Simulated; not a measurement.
# N2CF2Sr2, a composed functional: a self-consistent calculation at fixed positions

Program: an electronic-structure code (development build), plane waves with its own PAW datasets. The cell is a known structure type with other elements put in, at an estimated volume. It was generated, and needn't be a real material.

## Input

Lengths are in Å, energies in eV and positions fractional. Keys for the starting density, mixing and convergence are left out.

```yaml
crystal:
  lattice:
    - [0.0, 3.867547, 0.0]
    - [4.377467, -1.933774, 0.0]
    - [0.89965, 0.0, -6.534515]
  atoms:
    - { symbol: "N", position: [0.1156, 0.2312, 0.5542] }
    - { symbol: "N", position: [0.8844, 0.7688, 0.4458] }
    - { symbol: C, position: [0.0, 0.0, 0.5] }
    - { symbol: F, position: [0.37041, 0.74082, 0.85173] }
    - { symbol: F, position: [0.62959, 0.25918, 0.14827] }
    - { symbol: Sr, position: [0.31766, 0.63532, 0.27079] }
    - { symbol: Sr, position: [0.68234, 0.36468, 0.72921] }
kpoints:
  mp_grid: { grid: [3, 3, 2], shift: [0, 0, 0] }
magnetization:
  spin_polarized: false
scf:
  occupations: { method: fermi_dirac, width: 0.0274 }
hamiltonian:
  pseudopotentials: { kind: paw }
  xc: { exchange: pbe, correlation: pbe, exx: { coeff: 0.2 } }
basis:
  ecutwfc: 420
```

## Result

The hybrid ran on the mesh above. Its free energy and density were then corrected to a 5×4×3 mesh, by adding the change that a PBE run showed between the two meshes.

- Free energy: -9734.7389 eV per cell, -1390.6770 eV per atom (its zero depends on the PAW datasets)
- Valence electrons: 48
- k-points at the start of the run: 8
- Spin: not polarised

Electrons near each atom are the smooth valence density's integral over a sphere (radii in Å: N 1.02, C 1.06, F 0.96, Sr 1.40). The spheres may overlap, only waves up to 11 Å⁻¹ are summed, and the values aren't ionic charges.

| Atom | Electrons |
|---|---|
| N 1 | 5.75 |
| N 2 | 5.75 |
| C 3 | 6.16 |
| F 4 | 6.70 |
| F 5 | 6.70 |
| Sr 6 | 8.15 |
| Sr 7 | 8.15 |

Long-wave Fourier components of the smooth valence density, as its integral over the cell times exp(-iG·r), in electrons:

| h k l | d, Å | Re | Im |
|---|---|---|---|
| 0 0 1 | 6.535 | -6.42 | 0.00 |
| 0 1 0 | 4.337 | -5.59 | 0.00 |
| 0 1 1 | 3.864 | -1.12 | 0.00 |
| 1 0 0 | 3.532 | -4.39 | 0.00 |
| 1 -1 0 | 3.532 | -4.39 | 0.00 |
| 0 1 -1 | 3.406 | -3.77 | 0.00 |
| 0 0 2 | 3.267 | -5.07 | 0.00 |
| 1 0 1 | 3.182 | -12.4 | 0.00 |
| 1 -1 -1 | 3.182 | -12.4 | 0.00 |
| 1 0 -1 | 3.038 | -11.0 | 0.00 |
| 1 -1 1 | 3.038 | -11.0 | 0.00 |
| 0 1 2 | 2.800 | -8.02 | 0.00 |
| 1 0 2 | 2.468 | 15.9 | 0.00 |
| 1 -1 -2 | 2.468 | 15.9 | 0.00 |

This state isn't known to be the ground state.
